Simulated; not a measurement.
# Co3Ta, PBE with spin-orbit coupling: a self-consistent calculation at fixed positions

Program: an electronic-structure code (development build), plane waves with its own PAW datasets. The cell is strained, with displaced atoms. It was generated, and needn't be a real material.

## Input

Lengths are in Å, energies in eV and positions fractional. Keys for the starting density, mixing and convergence are left out.

```yaml
crystal:
  lattice:
    - [3.589545, -0.025739, -0.051152]
    - [-0.025739, 3.697711, 0.039683]
    - [-0.051152, 0.039683, 3.648412]
  atoms:
    - { symbol: Co, position: [0.006596, 0.503556, 0.488622], spin: 3, spin_axis: [-0.01402, 0.01088, 0.99984] }
    - { symbol: Co, position: [0.499849, 0.98223, 0.499068], spin: 3, spin_axis: [-0.01402, 0.01088, 0.99984] }
    - { symbol: Co, position: [0.532069, 0.517443, 0.980759], spin: 3, spin_axis: [-0.01402, 0.01088, 0.99984] }
    - { symbol: Ta, position: [0.039107, 0.977451, 0.013555] }
kpoints:
  mp_grid: { grid: [5, 5, 5], shift: [0.0, 0.5, 0.5] }
magnetization:
  noncollinear: true
  spin_orbit: true
scf:
  occupations: { method: fermi_dirac, width: 0.031 }
hamiltonian:
  pseudopotentials: { kind: paw_fr }
  xc: pbe
basis:
  ecutwfc: 420
```

## Result

- Free energy: -25334.6879 eV per cell, -6333.6720 eV per atom (its zero depends on the PAW datasets)
- Energy extrapolated to zero smearing: -25334.6811 eV per cell
- Valence electrons: 64
- k-points at the start of the run: 125
- Spin: spinor wavefunctions
- Total spin moment of the cell: about (-0.9, 0.4, 0.8) μB

Electrons near each atom are the smooth valence density's integral over a sphere (radii in Å: Co 1.39, Ta 1.40). The spheres may overlap, only waves up to 11 Å⁻¹ are summed, and the values aren't ionic charges. The spin moments are the program's own, under a smooth weight round each atom that overlaps its neighbours', so an atom can show some of a neighbour's spin and they needn't add up to the total.

| Atom | Electrons | Spin moment (x, y, z), μB |
|---|---|---|
| Co 1 | 17.14 | -0.37, 0.18, 0.32 |
| Co 2 | 17.19 | -0.31, 0.15, 0.27 |
| Co 3 | 17.16 | -0.35, 0.17, 0.31 |
| Ta 4 | 11.58 | 0.09, -0.04, -0.08 |

Long-wave Fourier components of the smooth valence density, as its integral over the cell times exp(-iG·r), in electrons:

| h k l | d, Å | Re | Im |
|---|---|---|---|
| 0 1 0 | 3.697 | -5.82 | 4.55 |
| 0 0 1 | 3.647 | -5.87 | -0.10 |
| 1 0 0 | 3.588 | -5.77 | 0.22 |
| 0 1 1 | 2.624 | -6.14 | -0.60 |
| 1 0 -1 | 2.594 | -5.59 | 4.09 |
| 1 -1 0 | 2.593 | -6.58 | -1.64 |
| 0 1 -1 | 2.569 | -6.03 | 1.56 |
| 1 1 0 | 2.557 | -6.69 | -4.65 |
| 1 0 1 | 2.523 | -6.45 | -1.03 |
| 1 -1 -1 | 2.149 | 33.8 | -5.39 |
| 1 1 -1 | 2.099 | 32.5 | -4.51 |
| 1 1 1 | 2.089 | 33.0 | -1.33 |
| 1 -1 1 | 2.079 | 32.7 | -1.89 |
| 0 2 0 | 1.848 | 28.9 | 0.44 |

A later search on this cell and these settings reached a state 3.0 meV per atom lower, so the state above isn't the ground state.
